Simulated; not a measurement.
# TiF3Tl, PBE +U: a self-consistent calculation at fixed positions

Program: an electronic-structure code (development build), plane waves with its own PAW datasets. The cell is a known structure type with other elements put in, at an estimated volume. It was generated, and needn't be a real material.

## Input

Lengths are in Å, energies in eV and positions fractional. Keys for the starting density, mixing and convergence are left out.

```yaml
crystal:
  lattice:
    - [4.41921415, 0.0, 0.0]
    - [0.0, 4.41921415, 0.0]
    - [0.0, 0.0, 4.41921415]
  atoms:
    - { symbol: Ti, position: [0.0, 0.0, 0.0], spin: 2.0 }
    - { symbol: F, position: [0.5, 0.0, 0.0] }
    - { symbol: F, position: [0.0, 0.5, 0.0] }
    - { symbol: F, position: [0.0, 0.0, 0.5] }
    - { symbol: Tl, position: [0.5, 0.5, 0.5] }
kpoints:
  mp_grid: { grid: [4, 4, 4], shift: [0.0, 0.0, 0.0] }
magnetization:
  spin_polarized: true
scf:
  occupations: { method: fermi_dirac, width: 0.0584 }
hamiltonian:
  pseudopotentials: { kind: paw }
  xc: pbe
  hubbard:
    projectors: all-electron-ortho-atomic
    sites: [{ species: Ti, l: d, u_eff: 4.57 }]
basis:
  ecutwfc: 420
```

## Result

- Free energy: -16371.0158 eV per cell, -3274.2032 eV per atom (its zero depends on the PAW datasets)
- Energy extrapolated to zero smearing: -16371.0158 eV per cell
- Valence electrons: 46
- k-points at the start of the run: 36 (the crystal's symmetry wasn't imposed)
- Spin: collinear
- Total spin moment of the cell: about 2.0 μB

Electrons near each atom are the smooth valence density's integral over a sphere (radii in Å: Ti 1.40, F 0.96, Tl 1.40). The spheres may overlap, only waves up to 11 Å⁻¹ are summed, and the values aren't ionic charges. The spin moments are the program's own, from other spheres that don't overlap.

| Atom | Electrons | Spin moment, μB |
|---|---|---|
| Ti 1 | 10.69 | 1.46 |
| F 2 | 6.70 | 0.01 |
| F 3 | 6.70 | 0.01 |
| F 4 | 6.70 | 0.01 |
| Tl 5 | 11.09 | 0.00 |

Eigenvalues of the Hubbard occupation matrices (spin up; spin down):

- Ti 1 3d: 0.03 0.08 0.08 0.99 0.99; 0.03 0.03 0.03 0.08 0.08

Long-wave Fourier components of the smooth valence density, as its integral over the cell times exp(-iG·r), in electrons:

| h k l | d, Å | Re | Im |
|---|---|---|---|
| 0 0 1 | 4.419 | 6.14 | 0.00 |
| 0 1 0 | 4.419 | 6.14 | 0.00 |
| 1 0 0 | 4.419 | 6.14 | 0.00 |
| 0 1 1 | 3.125 | 9.16 | 0.00 |
| 0 1 -1 | 3.125 | 9.04 | 0.00 |
| 1 0 1 | 3.125 | 9.16 | 0.00 |
| 1 0 -1 | 3.125 | 9.04 | 0.00 |
| 1 1 0 | 3.125 | 9.16 | 0.00 |
| 1 -1 0 | 3.125 | 9.04 | 0.00 |
| 1 1 1 | 2.551 | -14.2 | 0.00 |
| 1 1 -1 | 2.551 | -14.3 | 0.00 |
| 1 -1 1 | 2.551 | -14.3 | 0.00 |
| 1 -1 -1 | 2.551 | -14.3 | 0.00 |
| 0 0 2 | 2.210 | 23.5 | 0.00 |

This state isn't known to be the ground state.
